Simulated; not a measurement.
# YRu2Si2, PBE: a self-consistent calculation at fixed positions

Program: an electronic-structure code (development build), plane waves with its own PAW datasets. The cell is a known structure type with other elements put in, then strained and with its atoms displaced. It was generated, and needn't be a real material.

## Input

Lengths are in Å, energies in eV and positions fractional. Keys for the starting density, mixing and convergence are left out.

```yaml
crystal:
  lattice:
    - [0.0035, 3.998735, -0.003947]
    - [4.001187, 0.0035, 0.000404]
    - [2.001881, 2.005647, -4.604454]
  atoms:
    - { symbol: "Y", position: [0.983548, 0.968386, 0.009799] }
    - { symbol: Ru, position: [0.743565, 0.260722, 0.499859] }
    - { symbol: Ru, position: [0.281703, 0.745147, 0.492686] }
    - { symbol: Si, position: [0.361644, 0.370343, 0.252096] }
    - { symbol: Si, position: [0.639539, 0.608414, 0.743762] }
kpoints:
  mp_grid: { grid: [5, 5, 4], shift: [0.5, 0.0, 0.5] }
magnetization:
  spin_polarized: false
scf:
  occupations: { method: fermi_dirac }
  lower_state_search: "off"
hamiltonian:
  pseudopotentials: { kind: paw }
  xc: pbe
basis:
  ecutwfc: 420
```

## Result

- Free energy: -16881.1118 eV per cell, -3376.2224 eV per atom (its zero depends on the PAW datasets)
- Energy extrapolated to zero smearing: -16881.0666 eV per cell
- Valence electrons: 51
- k-points at the start of the run: 50
- Spin: not polarised

Electrons near each atom are the smooth valence density's integral over a sphere (radii in Å: Y 1.40, Ru 1.40, Si 1.40). The spheres may overlap, only waves up to 11 Å⁻¹ are summed, and the values aren't ionic charges.

| Atom | Electrons |
|---|---|
| Y 1 | 9.03 |
| Ru 2 | 15.82 |
| Ru 3 | 15.81 |
| Si 4 | 4.45 |
| Si 5 | 4.47 |

Long-wave Fourier components of the smooth valence density, as its integral over the cell times exp(-iG·r), in electrons:

| h k l | d, Å | Re | Im |
|---|---|---|---|
| 0 0 1 | 4.603 | -18.1 | -1.09 |
| 1 0 1 | 3.670 | 6.06 | 0.13 |
| 0 1 0 | 3.670 | 2.68 | 1.14 |
| 0 1 1 | 3.669 | 5.77 | 0.72 |
| 1 0 0 | 3.665 | 1.49 | 0.91 |
| 1 1 1 | 2.831 | -11.7 | 2.73 |
| 1 -1 0 | 2.826 | -11.3 | 0.50 |
| 1 0 2 | 2.437 | 3.54 | -0.02 |
| 0 1 -1 | 2.435 | 4.99 | 1.05 |
| 0 1 2 | 2.435 | 3.30 | 0.34 |
| 1 0 -1 | 2.432 | 6.90 | 0.41 |
| 1 1 2 | 2.413 | 19.0 | -0.10 |
| 1 1 0 | 2.410 | 18.8 | -0.36 |
| 1 -1 1 | 2.410 | 19.0 | -1.17 |

This state isn't known to be the ground state.
